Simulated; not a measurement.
# O2Cl2Ti2, a composed functional: a self-consistent calculation at fixed positions

Program: an electronic-structure code (development build), plane waves with its own PAW datasets. The cell matches entry 1534961 of the Crystallography Open Database, at 1.007 times its volume per atom.

## Input

Lengths are in Å, energies in eV and positions fractional. Keys for the starting density, mixing and convergence are left out.

```yaml
crystal:
  lattice:
    - [3.794425, 0.0, 0.0]
    - [0.0, 3.368479, 0.0]
    - [0.0, 0.0, 8.062902]
  atoms:
    - { symbol: O, position: [0.75, 0.75, 0.9446] }
    - { symbol: O, position: [0.25, 0.25, 0.0554] }
    - { symbol: Cl, position: [0.25, 0.25, 0.66804] }
    - { symbol: Cl, position: [0.75, 0.75, 0.33196] }
    - { symbol: Ti, position: [0.25, 0.75, 0.88068], spin: 1.0 }
    - { symbol: Ti, position: [0.75, 0.25, 0.11932], spin: 1.0 }
kpoints:
  mp_grid: { grid: [5, 5, 3], shift: [0, 0, 0] }
magnetization:
  spin_polarized: true
scf:
  occupations: { method: fermi_dirac }
hamiltonian:
  pseudopotentials: { kind: paw }
  xc:
    exchange: pbe
    correlation: pbe
    exx: { coeff: 0.177, omega: 0.176 }
basis:
  ecutwfc: 420
```

## Result

- Free energy: -8302.6811 eV per cell, -1383.7802 eV per atom (its zero depends on the PAW datasets)
- Energy extrapolated to zero smearing: -8302.6809 eV per cell
- Valence electrons: 50
- k-points at the start of the run: 18
- Spin: collinear
- Total spin moment of the cell: about 2.0 μB

Electrons near each atom are the smooth valence density's integral over a sphere (radii in Å: O 0.95, Cl 1.28, Ti 1.40). The spheres may overlap, only waves up to 11 Å⁻¹ are summed, and the values aren't ionic charges. The spin moments are the program's own, from other spheres that don't overlap.

| Atom | Electrons | Spin moment, μB |
|---|---|---|
| O 1 | 5.80 | -0.01 |
| O 2 | 5.80 | -0.01 |
| Cl 3 | 6.29 | 0.01 |
| Cl 4 | 6.29 | 0.01 |
| Ti 5 | 11.26 | 0.69 |
| Ti 6 | 11.26 | 0.69 |

Long-wave Fourier components of the smooth valence density, as its integral over the cell times exp(-iG·r), in electrons:

| h k l | d, Å | Re | Im |
|---|---|---|---|
| 0 0 1 | 8.063 | 20.5 | 0.00 |
| 0 0 2 | 4.032 | 4.21 | 0.00 |
| 1 0 1 | 3.433 | 14.8 | 0.00 |
| 1 0 -1 | 3.433 | -14.8 | 0.00 |
| 0 1 1 | 3.108 | -6.68 | 0.00 |
| 0 1 -1 | 3.108 | 6.68 | 0.00 |
| 1 0 2 | 2.763 | 2.83 | 0.00 |
| 1 0 -2 | 2.763 | -2.83 | 0.00 |
| 0 0 3 | 2.688 | 1.91 | 0.00 |
| 0 1 2 | 2.585 | -22.5 | 0.00 |
| 0 1 -2 | 2.585 | 22.5 | 0.00 |
| 1 1 0 | 2.519 | -0.64 | 0.00 |
| 1 -1 0 | 2.519 | 0.64 | 0.00 |
| 1 1 1 | 2.404 | 3.86 | 0.00 |

This state isn't known to be the ground state.
